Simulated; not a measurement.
# Ag2Ce2, PBE: a self-consistent calculation at fixed positions

Program: an electronic-structure code (development build), plane waves with its own PAW datasets. The cell matches entry 9008797 of the Crystallography Open Database, at 0.968 times its volume per atom.

## Input

Lengths are in Å, energies in eV and positions fractional. Keys for the starting density, mixing and convergence are left out.

```yaml
crystal:
  lattice:
    - [3.69067022, 3.69067022, 0.0]
    - [0.0, 3.69067022, 3.69067022]
    - [3.69067022, 0.0, 3.69067022]
  atoms:
    - { symbol: Ag, position: [0.0, 0.0, 0.0] }
    - { symbol: Ag, position: [0.5, 0.5, 0.5] }
    - { symbol: Ce, position: [0.25, 0.25, 0.25] }
    - { symbol: Ce, position: [0.75, 0.75, 0.75] }
kpoints:
  mp_grid: { grid: [4, 4, 4], shift: [0.0, 0.0, 0.0] }
magnetization:
  spin_polarized: true
scf:
  occupations: { method: fermi_dirac }
hamiltonian:
  pseudopotentials: { kind: paw }
  xc: pbe
basis:
  ecutwfc: 420
```

## Result

- Free energy: -28332.8047 eV per cell, -7083.2012 eV per atom (its zero depends on the PAW datasets)
- Energy extrapolated to zero smearing: -28332.5582 eV per cell
- Valence electrons: 62
- k-points at the start of the run: 8
- Spin: collinear
- Total spin moment of the cell: about 2.2 μB

Electrons near each atom are the smooth valence density's integral over a sphere (radii in Å: Ag 1.40, Ce 1.40). The spheres may overlap, only waves up to 11 Å⁻¹ are summed, and the values aren't ionic charges. The spin moments are the program's own, from other spheres that don't overlap.

| Atom | Electrons | Spin moment, μB |
|---|---|---|
| Ag 1 | 18.14 | 0.01 |
| Ag 2 | 18.14 | 0.01 |
| Ce 3 | 9.34 | 0.92 |
| Ce 4 | 9.34 | 0.92 |

Long-wave Fourier components of the smooth valence density, as its integral over the cell times exp(-iG·r), in electrons:

| h k l | d, Å | Re | Im |
|---|---|---|---|
| 0 1 1 | 3.691 | 16.5 | 0.00 |
| 1 0 1 | 3.691 | 16.5 | 0.00 |
| 1 1 0 | 3.691 | 16.5 | 0.00 |
| 0 1 -1 | 2.610 | 29.4 | 0.00 |
| 1 0 -1 | 2.610 | 29.4 | 0.00 |
| 1 1 2 | 2.610 | 29.4 | 0.00 |
| 1 2 1 | 2.610 | 29.4 | 0.00 |
| 1 -1 0 | 2.610 | 29.4 | 0.00 |
| 2 1 1 | 2.610 | 29.4 | 0.00 |
| 0 0 2 | 2.131 | 13.8 | 0.00 |
| 0 2 0 | 2.131 | 13.8 | 0.00 |
| 2 0 0 | 2.131 | 13.8 | 0.00 |
| 2 2 2 | 2.131 | 13.8 | 0.00 |
| 0 2 2 | 1.845 | 16.7 | 0.00 |

This state isn't known to be the ground state. An open f shell has many self-consistent states, and a run often ends in a higher one.
